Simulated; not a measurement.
# Ca2Ti2O6, r2SCAN: a self-consistent calculation at fixed positions

Program: an electronic-structure code (development build), plane waves with its own PAW datasets. The cell matches entry 1011211 of the Crystallography Open Database, at 1.025 times its volume per atom.

## Input

Lengths are in Å, energies in eV and positions fractional. Keys for the starting density, mixing and convergence are left out.

```yaml
crystal:
  lattice:
    - [3.82610141, 0.0, 0.0]
    - [0.0, 3.82610141, 0.0]
    - [0.0, 0.0, 7.65220281]
  atoms:
    - { symbol: Ca, position: [0.0, 0.0, 0.0] }
    - { symbol: Ca, position: [0.0, 0.0, 0.5] }
    - { symbol: Ti, position: [0.5, 0.5, 0.25] }
    - { symbol: Ti, position: [0.5, 0.5, 0.75] }
    - { symbol: O, position: [0.5, 0.5, 0.0] }
    - { symbol: O, position: [0.5, 0.5, 0.5] }
    - { symbol: O, position: [0.0, 0.5, 0.25] }
    - { symbol: O, position: [0.0, 0.5, 0.75] }
    - { symbol: O, position: [0.5, 0.0, 0.25] }
    - { symbol: O, position: [0.5, 0.0, 0.75] }
kpoints:
  mp_grid: { grid: [5, 5, 3], shift: [0.5, 0.5, 0.5] }
magnetization:
  spin_polarized: false
scf:
  occupations: { method: fermi_dirac, width: 0.1014 }
hamiltonian:
  pseudopotentials: { kind: paw }
  xc: r2scan
basis:
  ecutwfc: 500
```

## Result

- Free energy: -12081.8031 eV per cell, -1208.1803 eV per atom (its zero depends on the PAW datasets)
- Energy extrapolated to zero smearing: -12081.8031 eV per cell
- Valence electrons: 80
- k-points at the start of the run: 12
- Spin: not polarised

Electrons near each atom are the smooth valence density's integral over a sphere (radii in Å: Ca 1.40, Ti 1.40, O 0.95). The spheres may overlap, only waves up to 11 Å⁻¹ are summed, and the values aren't ionic charges.

| Atom | Electrons |
|---|---|
| Ca 1 | 8.34 |
| Ca 2 | 8.34 |
| Ti 3 | 12.42 |
| Ti 4 | 12.42 |
| O 5 | 5.81 |
| O 6 | 5.81 |
| O 7 | 5.81 |
| O 8 | 5.81 |
| O 9 | 5.81 |
| O 10 | 5.81 |

Long-wave Fourier components of the smooth valence density, as its integral over the cell times exp(-iG·r), in electrons:

| h k l | d, Å | Re | Im |
|---|---|---|---|
| 0 1 0 | 3.826 | -13.8 | 0.00 |
| 1 0 0 | 3.826 | -13.8 | 0.00 |
| 0 0 2 | 3.826 | -13.8 | 0.00 |
| 1 1 0 | 2.705 | 14.8 | 0.00 |
| 1 -1 0 | 2.705 | 14.8 | 0.00 |
| 0 1 2 | 2.705 | 14.8 | 0.00 |
| 0 1 -2 | 2.705 | 14.8 | 0.00 |
| 1 0 2 | 2.705 | 14.8 | 0.00 |
| 1 0 -2 | 2.705 | 14.8 | 0.00 |
| 1 1 2 | 2.209 | 18.3 | 0.00 |
| 1 1 -2 | 2.209 | 18.3 | 0.00 |
| 1 -1 2 | 2.209 | 18.3 | 0.00 |
| 1 -1 -2 | 2.209 | 18.3 | 0.00 |
| 0 2 0 | 1.913 | 32.9 | 0.00 |

This state isn't known to be the ground state.
